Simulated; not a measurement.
# P2In2, r2SCAN with spin-orbit coupling: a self-consistent calculation at fixed positions

Program: an electronic-structure code (development build), plane waves with its own PAW datasets. The cell is a crystal's, with a point defect. It was generated, and needn't be a real material.

## Input

Lengths are in Å, energies in eV and positions fractional. Keys for the starting density, mixing and convergence are left out.

```yaml
crystal:
  lattice:
    - [-2.9145, 5.871004, 2.984062]
    - [2.922625, 0.029222, 2.933742]
    - [2.941275, 2.943604, 0.010571]
  atoms:
    - { symbol: P, position: [0.001319, 0.005798, 0.069823] }
    - { symbol: In, position: [0.520213, 0.442186, 0.981211] }
    - { symbol: P, position: [0.100786, 0.417863, 0.259331] }
    - { symbol: In, position: [0.628101, 0.816465, 0.301125] }
kpoints:
  mp_grid: { grid: [3, 5, 5], shift: [0.0, 0.0, 0.0] }
magnetization:
  noncollinear: true
  spin_orbit: true
scf:
  occupations: { method: fermi_dirac }
hamiltonian:
  pseudopotentials: { kind: paw_fr }
  xc: r2scan
basis:
  ecutwfc: 500
```

## Result

- Free energy: -12719.3669 eV per cell, -3179.8417 eV per atom (its zero depends on the PAW datasets)
- Energy extrapolated to zero smearing: -12719.3381 eV per cell
- Valence electrons: 36
- k-points at the start of the run: 38
- Spin: spinor wavefunctions, with every site's spin moment under 0.01 μB

Electrons near each atom are the smooth valence density's integral over a sphere (radii in Å: P 1.39, In 1.40). The spheres may overlap, only waves up to 11 Å⁻¹ are summed, and the values aren't ionic charges.

| Atom | Electrons |
|---|---|
| P 1 | 4.38 |
| In 2 | 11.81 |
| P 3 | 4.29 |
| In 4 | 11.90 |

Long-wave Fourier components of the smooth valence density, as its integral over the cell times exp(-iG·r), in electrons:

| h k l | d, Å | Re | Im |
|---|---|---|---|
| 1 0 0 | 6.798 | -12.0 | 7.26 |
| 0 1 1 | 3.542 | -0.21 | -8.73 |
| 1 0 1 | 3.534 | -0.20 | 0.97 |
| 0 1 0 | 3.526 | -4.21 | 3.57 |
| 1 1 1 | 3.405 | 9.97 | 12.4 |
| 2 0 0 | 3.399 | 10.6 | -12.6 |
| 0 0 1 | 3.389 | 7.40 | -9.96 |
| 1 -1 0 | 3.360 | 11.7 | 5.83 |
| 1 1 0 | 2.941 | 0.26 | -0.69 |
| 2 0 1 | 2.932 | 0.28 | 0.49 |
| 1 -1 -1 | 2.930 | -1.34 | -3.79 |
| 2 1 1 | 2.711 | -9.34 | -6.14 |
| 1 0 -1 | 2.698 | -7.89 | -2.75 |
| 2 -1 0 | 2.673 | -10.2 | 2.70 |

This state isn't known to be the ground state.
